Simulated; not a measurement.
# O3Au3Ca3, a composed functional: a self-consistent calculation at fixed positions

Program: an electronic-structure code (development build), plane waves with its own PAW datasets. The cell is a known structure type with other elements put in, at an estimated volume. It was generated, and needn't be a real material.

## Input

Lengths are in Å, energies in eV and positions fractional. Keys for the starting density, mixing and convergence are left out.

```yaml
crystal:
  lattice:
    - [6.61799, 0.0, 0.0]
    - [-3.308995, 5.731349, 0.0]
    - [0.0, 0.0, 3.921007]
  atoms:
    - { symbol: O, position: [0.3333, 0.6667, 0.0] }
    - { symbol: O, position: [0.6667, 0.3333, 0.0] }
    - { symbol: Au, position: [0.2505, 0.0, 0.0] }
    - { symbol: Au, position: [0.7495, 0.7495, 0.0] }
    - { symbol: Au, position: [0.0, 0.2505, 0.0] }
    - { symbol: Ca, position: [0.5871, 0.0, 0.5] }
    - { symbol: Ca, position: [0.4129, 0.4129, 0.5] }
    - { symbol: Ca, position: [0.0, 0.5871, 0.5] }
    - { symbol: O, position: [0.0, 0.0, 0.5] }
kpoints:
  mp_grid: { grid: [2, 2, 3], shift: [0, 0, 0] }
magnetization:
  spin_polarized: false
scf:
  occupations: { method: fermi_dirac }
hamiltonian:
  pseudopotentials: { kind: paw }
  xc:
    exchange: pbe
    correlation: pbe
    exx: [{ coeff: 0.218, omega: 0.981 }, { coeff: 0.049 }]
basis:
  ecutwfc: 420
```

## Result

The hybrid ran on the mesh above. Its free energy and density were then corrected to a 3×3×5 mesh, by adding the change that a PBE run showed between the two meshes.

- Free energy: -46606.6875 eV per cell, -5178.5208 eV per atom (its zero depends on the PAW datasets)
- Valence electrons: 105
- k-points at the start of the run: 6
- Spin: not polarised

Electrons near each atom are the smooth valence density's integral over a sphere (radii in Å: O 0.95, Au 1.40, Ca 1.40). The spheres may overlap, only waves up to 11 Å⁻¹ are summed, and the values aren't ionic charges.

| Atom | Electrons |
|---|---|
| O 1 | 5.47 |
| O 2 | 5.47 |
| Au 3 | 17.86 |
| Au 4 | 17.86 |
| Au 5 | 17.86 |
| Ca 6 | 8.44 |
| Ca 7 | 8.44 |
| Ca 8 | 8.44 |
| O 9 | 5.47 |

Long-wave Fourier components of the smooth valence density, as its integral over the cell times exp(-iG·r), in electrons:

| h k l | d, Å | Re | Im |
|---|---|---|---|
| 0 1 0 | 5.731 | 10.7 | 0.00 |
| 1 0 0 | 5.731 | 10.7 | 0.00 |
| 1 -1 0 | 5.731 | 10.7 | 0.00 |
| 0 0 1 | 3.921 | 27.5 | 0.00 |
| 1 1 0 | 3.309 | -6.26 | -13.9 |
| 1 -2 0 | 3.309 | -6.26 | -13.9 |
| 2 -1 0 | 3.309 | -6.26 | 13.9 |
| 0 1 1 | 3.236 | 7.14 | 0.00 |
| 0 1 -1 | 3.236 | 7.14 | 0.00 |
| 1 0 1 | 3.236 | 7.14 | 0.00 |
| 1 0 -1 | 3.236 | 7.14 | 0.00 |
| 1 -1 1 | 3.236 | 7.15 | 0.00 |
| 1 -1 -1 | 3.236 | 7.15 | 0.00 |
| 0 2 0 | 2.866 | -0.94 | 0.00 |

This state isn't known to be the ground state.
